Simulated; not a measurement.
# Te6K2, PBE: a self-consistent calculation at fixed positions

Program: an electronic-structure code (development build), plane waves with its own PAW datasets. The cell is a crystal's, with a point defect. It was generated, and needn't be a real material.

## Input

Lengths are in Å, energies in eV and positions fractional. Keys for the starting density, mixing and convergence are left out.

```yaml
crystal:
  lattice:
    - [-4.545115, 4.468104, 3.935757]
    - [4.311098, -4.343263, 3.513785]
    - [4.611164, 4.409311, -3.78896]
  atoms:
    - { symbol: Te, position: [0.25559, 0.24984, 0.001988] }
    - { symbol: K, position: [0.744641, 0.745526, 0.001081] }
    - { symbol: K, position: [0.746937, 0.249754, 0.495369] }
    - { symbol: Te, position: [0.251798, 0.738739, 0.505262] }
    - { symbol: Te, position: [0.18308, 0.329409, 0.511506] }
    - { symbol: Te, position: [0.329035, 0.821492, 0.148527] }
    - { symbol: Te, position: [0.823108, 0.673621, 0.500211] }
    - { symbol: Te, position: [0.681545, 0.180179, 0.855118] }
kpoints:
  mp_grid: { grid: [3, 3, 3], shift: [0.0, 0.5, 0.5] }
magnetization:
  spin_polarized: false
scf:
  occupations: { method: fermi_dirac }
  lower_state_search: "off"
hamiltonian:
  pseudopotentials: { kind: paw }
  xc: pbe
basis:
  ecutwfc: 420
```

## Result

- Free energy: -44955.0043 eV per cell, -5619.3755 eV per atom (its zero depends on the PAW datasets)
- Energy extrapolated to zero smearing: -44954.8938 eV per cell
- Valence electrons: 114
- k-points at the start of the run: 14
- Spin: not polarised

Electrons near each atom are the smooth valence density's integral over a sphere (radii in Å: Te 1.40, K 1.40). The spheres may overlap, only waves up to 11 Å⁻¹ are summed, and the values aren't ionic charges.

| Atom | Electrons |
|---|---|
| Te 1 | 13.82 |
| K 2 | 7.82 |
| K 3 | 8.09 |
| Te 4 | 13.97 |
| Te 5 | 14.07 |
| Te 6 | 14.00 |
| Te 7 | 14.02 |
| Te 8 | 14.02 |

Long-wave Fourier components of the smooth valence density, as its integral over the cell times exp(-iG·r), in electrons:

| h k l | d, Å | Re | Im |
|---|---|---|---|
| 0 0 1 | 6.339 | -10.9 | 0.86 |
| 1 -1 0 | 6.236 | -11.0 | 1.14 |
| 1 0 -1 | 5.893 | -1.39 | -0.72 |
| 1 0 0 | 5.797 | -1.59 | -11.9 |
| 0 1 -1 | 5.606 | 0.93 | -11.8 |
| 0 1 0 | 5.540 | -2.21 | -0.21 |
| 1 -1 -1 | 4.454 | 8.34 | -0.97 |
| 1 -1 1 | 4.436 | 7.64 | -0.40 |
| 1 1 -1 | 3.718 | 10.6 | -1.57 |
| 2 -1 -1 | 3.599 | -32.1 | -9.45 |
| 1 0 -2 | 3.590 | 32.2 | -9.41 |
| 2 -1 0 | 3.572 | 31.2 | -1.35 |
| 1 0 1 | 3.525 | -29.2 | 1.27 |
| 0 1 -2 | 3.517 | -31.3 | -1.14 |

This state isn't known to be the ground state.
